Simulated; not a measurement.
# Mn2Au, PBE: a self-consistent calculation at fixed positions

Program: an electronic-structure code (development build), plane waves with its own PAW datasets. The cell is a known structure type with other elements put in, at an estimated volume, with no exact symmetry. It was generated, and needn't be a real material.

## Input

Lengths are in Å, energies in eV and positions fractional. Keys for the starting density, mixing and convergence are left out.

```yaml
crystal:
  lattice:
    - [0.015607, 3.345743, -0.052527]
    - [3.299376, 0.015607, 0.080222]
    - [1.554575, 1.748063, -4.317616]
  atoms:
    - { symbol: Mn, position: [0.335648, 0.345022, 0.325481], spin: 3.38, spin_axis: [0.14197, 0.62996, 0.76354] }
    - { symbol: Mn, position: [0.655737, 0.670603, 0.662811], spin: 3.38, spin_axis: [-0.31912, -0.24426, 0.9157] }
    - { symbol: Au, position: [0.983597, 0.998644, 0.99941] }
kpoints:
  mp_grid: { grid: [6, 6, 4], shift: [0.0, 0.0, 0.0] }
magnetization:
  noncollinear: true
  spin_orbit: false
scf:
  occupations: { method: fermi_dirac }
hamiltonian:
  pseudopotentials: { kind: paw }
  xc: pbe
basis:
  ecutwfc: 420
```

## Result

The moments were held by a constraint that the input above leaves out: spin_locking {"lock_directions": true}.

- Free energy: -20946.4796 eV per cell, -6982.1599 eV per atom (its zero depends on the PAW datasets)
- Energy extrapolated to zero smearing: -20946.4334 eV per cell
- Valence electrons: 49
- k-points at the start of the run: 76
- Spin: spinor wavefunctions
- Total spin moment of the cell: about (-0.7, 1.4, 6.3) μB

Electrons near each atom are the smooth valence density's integral over a sphere (radii in Å: Mn 1.40, Au 1.40). The spheres may overlap, only waves up to 11 Å⁻¹ are summed, and the values aren't ionic charges. The spin moments are the program's own, under a smooth weight round each atom that overlaps its neighbours', so an atom can show some of a neighbour's spin and they needn't add up to the total.

| Atom | Electrons | Spin moment (x, y, z), μB |
|---|---|---|
| Mn 1 | 14.25 | 0.47, 2.11, 2.58 |
| Mn 2 | 14.23 | -1.07, -0.81, 3.09 |
| Au 3 | 17.97 | -0.01, 0.03, 0.13 |

Long-wave Fourier components of the smooth valence density, as its integral over the cell times exp(-iG·r), in electrons:

| h k l | d, Å | Re | Im |
|---|---|---|---|
| 0 0 1 | 4.326 | 2.76 | -0.39 |
| 1 0 1 | 3.153 | 2.05 | 0.66 |
| 0 1 0 | 3.131 | 1.09 | 0.65 |
| 1 0 0 | 3.087 | 0.66 | 0.93 |
| 0 1 1 | 3.032 | 1.62 | 0.27 |
| 1 1 1 | 2.360 | 26.3 | 1.29 |
| 1 -1 0 | 2.335 | 26.0 | 2.15 |
| 0 1 -1 | 2.224 | 24.8 | -1.38 |
| 1 0 2 | 2.219 | 24.7 | 2.57 |
| 0 0 2 | 2.163 | -0.51 | -0.57 |
| 1 0 -1 | 2.151 | 23.9 | 0.62 |
| 0 1 2 | 2.120 | 23.6 | 0.51 |
| 1 -1 1 | 2.105 | -0.34 | -0.15 |
| 1 1 0 | 2.083 | 0.53 | 0.99 |
